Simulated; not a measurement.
# Cs2Pb2F6, LDA with spin-orbit coupling: a self-consistent calculation at fixed positions

Program: an electronic-structure code (development build), plane waves with its own PAW datasets. The cell matches entry 1525672 of the Crystallography Open Database, at 1.044 times its volume per atom.

## Input

Lengths are in Å, energies in eV and positions fractional. Keys for the starting density, mixing and convergence are left out.

```yaml
crystal:
  lattice:
    - [3.47462, 2.006071, 5.451413]
    - [-3.47462, 2.006071, 5.451413]
    - [0.0, -4.012153, 5.451413]
  atoms:
    - { symbol: Cs, position: [0.2428, 0.2428, 0.2428] }
    - { symbol: Cs, position: [0.7428, 0.7428, 0.7428] }
    - { symbol: Pb, position: [0.9924, 0.9924, 0.9924] }
    - { symbol: Pb, position: [0.4924, 0.4924, 0.4924] }
    - { symbol: F, position: [0.7819, 0.6854, 0.2827] }
    - { symbol: F, position: [0.2827, 0.7819, 0.6854] }
    - { symbol: F, position: [0.6854, 0.2827, 0.7819] }
    - { symbol: F, position: [0.7827, 0.1854, 0.2819] }
    - { symbol: F, position: [0.1854, 0.2819, 0.7827] }
    - { symbol: F, position: [0.2819, 0.7827, 0.1854] }
kpoints:
  mp_grid: { grid: [3, 3, 3], shift: [0.5, 0.5, 0.5] }
magnetization:
  noncollinear: true
  spin_orbit: true
scf:
  occupations: { method: cold, width: 0.0528 }
hamiltonian:
  pseudopotentials: { kind: paw_fr }
  xc: lda
basis:
  ecutwfc: 420
```

## Result

- Free energy: -39066.2016 eV per cell, -3906.6202 eV per atom (its zero depends on the PAW datasets)
- Energy extrapolated to zero smearing: -39066.2016 eV per cell
- Valence electrons: 88
- k-points at the start of the run: 6
- Spin: spinor wavefunctions, with every site's spin moment under 0.01 μB

Electrons near each atom are the smooth valence density's integral over a sphere (radii in Å: Cs 1.40, Pb 1.40, F 0.96). The spheres may overlap, only waves up to 11 Å⁻¹ are summed, and the values aren't ionic charges.

| Atom | Electrons |
|---|---|
| Cs 1 | 6.66 |
| Cs 2 | 6.66 |
| Pb 3 | 11.82 |
| Pb 4 | 11.82 |
| F 5 | 6.63 |
| F 6 | 6.63 |
| F 7 | 6.63 |
| F 8 | 6.63 |
| F 9 | 6.63 |
| F 10 | 6.63 |

Long-wave Fourier components of the smooth valence density, as its integral over the cell times exp(-iG·r), in electrons:

| h k l | d, Å | Re | Im |
|---|---|---|---|
| 1 0 1 | 4.847 | 21.6 | -4.20 |
| 1 1 0 | 4.847 | 21.6 | -4.20 |
| 0 1 1 | 4.847 | 21.6 | -4.20 |
| 1 -1 0 | 3.475 | 12.9 | 0.00 |
| 1 0 -1 | 3.475 | 12.9 | 0.00 |
| 0 1 -1 | 3.475 | 12.9 | 0.00 |
| 2 1 1 | 3.382 | 12.8 | -0.08 |
| 1 1 2 | 3.382 | 12.8 | -0.08 |
| 1 2 1 | 3.382 | 12.8 | -0.08 |
| 2 1 0 | 2.930 | -12.4 | -0.01 |
| 1 0 2 | 2.930 | -12.4 | -0.01 |
| 1 2 0 | 2.930 | 12.4 | 0.01 |
| 2 0 1 | 2.930 | 12.4 | 0.01 |
| 0 1 2 | 2.930 | 12.4 | 0.01 |

This state isn't known to be the ground state.
